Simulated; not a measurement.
# Ni2N2, LDA: a self-consistent calculation at fixed positions

Program: an electronic-structure code (development build), plane waves with its own PAW datasets. The cell is a known structure type with other elements put in, at an estimated volume. It was generated, and needn't be a real material.

## Input

Lengths are in Å, energies in eV and positions fractional. Keys for the starting density, mixing and convergence are left out.

```yaml
crystal:
  lattice:
    - [1.43133356, 2.47914167, 0.0]
    - [-1.43133356, 2.47914167, 0.0]
    - [0.0, 0.0, 4.65048379]
  atoms:
    - { symbol: Ni, position: [0.3333, 0.3334, 0.0], spin: 2, spin_axis: [1.0, 0.0, 0.0] }
    - { symbol: Ni, position: [0.6666, 0.6667, 0.5], spin: 2, spin_axis: [1.0, 0.0, 0.0] }
    - { symbol: "N", position: [0.3333, 0.3334, 0.375] }
    - { symbol: "N", position: [0.6666, 0.6667, 0.875] }
kpoints:
  mp_grid: { grid: [7, 7, 4], shift: [0.0, 0.0, 0.5] }
magnetization:
  noncollinear: true
  spin_orbit: false
  spin_spiral: { q: [0.333333, 0.0, 0.0] }
scf:
  occupations: { method: gaussian, width: 0.227 }
hamiltonian:
  pseudopotentials: { kind: paw }
  xc: lda
basis:
  ecutwfc: 420
```

## Result

- Free energy: -12292.5078 eV per cell, -3073.1270 eV per atom (its zero depends on the PAW datasets)
- Energy extrapolated to zero smearing: -12292.4730 eV per cell
- Valence electrons: 46
- k-points at the start of the run: 98
- Spin: spinor wavefunctions, with every site's spin moment under 0.01 μB

Electrons near each atom are the smooth valence density's integral over a sphere (radii in Å: Ni 1.38, N 1.02). The spheres may overlap, only waves up to 11 Å⁻¹ are summed, and the values aren't ionic charges.

| Atom | Electrons |
|---|---|
| Ni 1 | 19.63 |
| Ni 2 | 19.63 |
| N 3 | 5.34 |
| N 4 | 5.34 |

Long-wave Fourier components of the smooth valence density, as its integral over the cell times exp(-iG·r), in electrons:

| h k l | d, Å | Re | Im |
|---|---|---|---|
| 1 0 0 | 2.479 | -15.0 | 0.00 |
| 0 1 0 | 2.479 | -15.0 | 0.00 |
| 1 1 0 | 2.479 | -15.0 | 0.00 |
| 0 0 2 | 2.325 | 23.4 | 5.20 |
| 1 0 1 | 2.188 | -2.92 | -16.5 |
| 1 0 -1 | 2.188 | 2.93 | -16.5 |
| 0 1 1 | 2.188 | -2.93 | -16.5 |
| 0 1 -1 | 2.188 | 2.92 | -16.5 |
| 1 1 1 | 2.188 | 2.93 | 16.5 |
| 1 1 -1 | 2.188 | -2.93 | 16.5 |
| 1 0 2 | 1.696 | -8.95 | -1.46 |
| 1 0 -2 | 1.696 | -8.95 | 1.45 |
| 0 1 2 | 1.696 | -8.95 | -1.45 |
| 0 1 -2 | 1.696 | -8.95 | 1.46 |

This state isn't known to be the ground state.
